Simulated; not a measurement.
# Cs2Br2Cl, r2SCAN: a self-consistent calculation at fixed positions

Program: an electronic-structure code (development build), plane waves with its own PAW datasets. The cell is a crystal's, with a point defect. It was generated, and needn't be a real material.

## Input

Lengths are in Å, energies in eV and positions fractional. Keys for the starting density, mixing and convergence are left out.

```yaml
crystal:
  lattice:
    - [5.69704, 0.029245, 0.038658]
    - [0.029245, 5.745167, -0.076261]
    - [0.038658, -0.076261, 5.678445]
  atoms:
    - { symbol: Cs, position: [0.496945, 0.487425, 0.506105] }
    - { symbol: Cs, position: [0.014594, 0.986148, 0.005813] }
    - { symbol: Br, position: [0.996847, 0.515521, 0.510827] }
    - { symbol: Cl, position: [0.4667, 0.007123, 0.488882] }
    - { symbol: Br, position: [0.515589, 0.484631, 0.002107] }
kpoints:
  mp_grid: { grid: [3, 3, 3], shift: [0.0, 0.0, 0.0] }
magnetization:
  spin_polarized: false
scf:
  occupations: { method: fermi_dirac }
  lower_state_search: "off"
hamiltonian:
  pseudopotentials: { kind: paw }
  xc: r2scan
basis:
  ecutwfc: 500
```

## Result

- Free energy: -18046.6116 eV per cell, -3609.3223 eV per atom (its zero depends on the PAW datasets)
- Energy extrapolated to zero smearing: -18046.5553 eV per cell
- Valence electrons: 39
- k-points at the start of the run: 14
- Spin: not polarised

Electrons near each atom are the smooth valence density's integral over a sphere (radii in Å: Cs 1.40, Br 1.40, Cl 1.28). The spheres may overlap, only waves up to 11 Å⁻¹ are summed, and the values aren't ionic charges.

| Atom | Electrons |
|---|---|
| Cs 1 | 6.83 |
| Cs 2 | 6.66 |
| Br 3 | 6.10 |
| Cl 4 | 6.25 |
| Br 5 | 6.10 |

Long-wave Fourier components of the smooth valence density, as its integral over the cell times exp(-iG·r), in electrons:

| h k l | d, Å | Re | Im |
|---|---|---|---|
| 0 1 0 | 5.743 | -5.19 | -0.20 |
| 1 0 0 | 5.696 | -5.90 | -1.29 |
| 0 0 1 | 5.676 | -6.02 | -0.10 |
| 0 1 -1 | 4.093 | 4.53 | 1.10 |
| 1 1 0 | 4.066 | 4.54 | -0.05 |
| 1 0 1 | 4.049 | 5.42 | 1.37 |
| 1 -1 0 | 4.023 | 4.44 | -3.70 |
| 1 0 -1 | 3.994 | 5.51 | 0.68 |
| 0 1 1 | 3.984 | 4.31 | -0.78 |
| 1 -1 1 | 3.328 | 10.6 | 0.34 |
| 1 1 -1 | 3.320 | 10.9 | 0.03 |
| 1 1 1 | 3.291 | 10.6 | 0.06 |
| 1 -1 -1 | 3.239 | 10.3 | 0.32 |
| 0 2 0 | 2.872 | 13.8 | 0.57 |

This state isn't known to be the ground state.
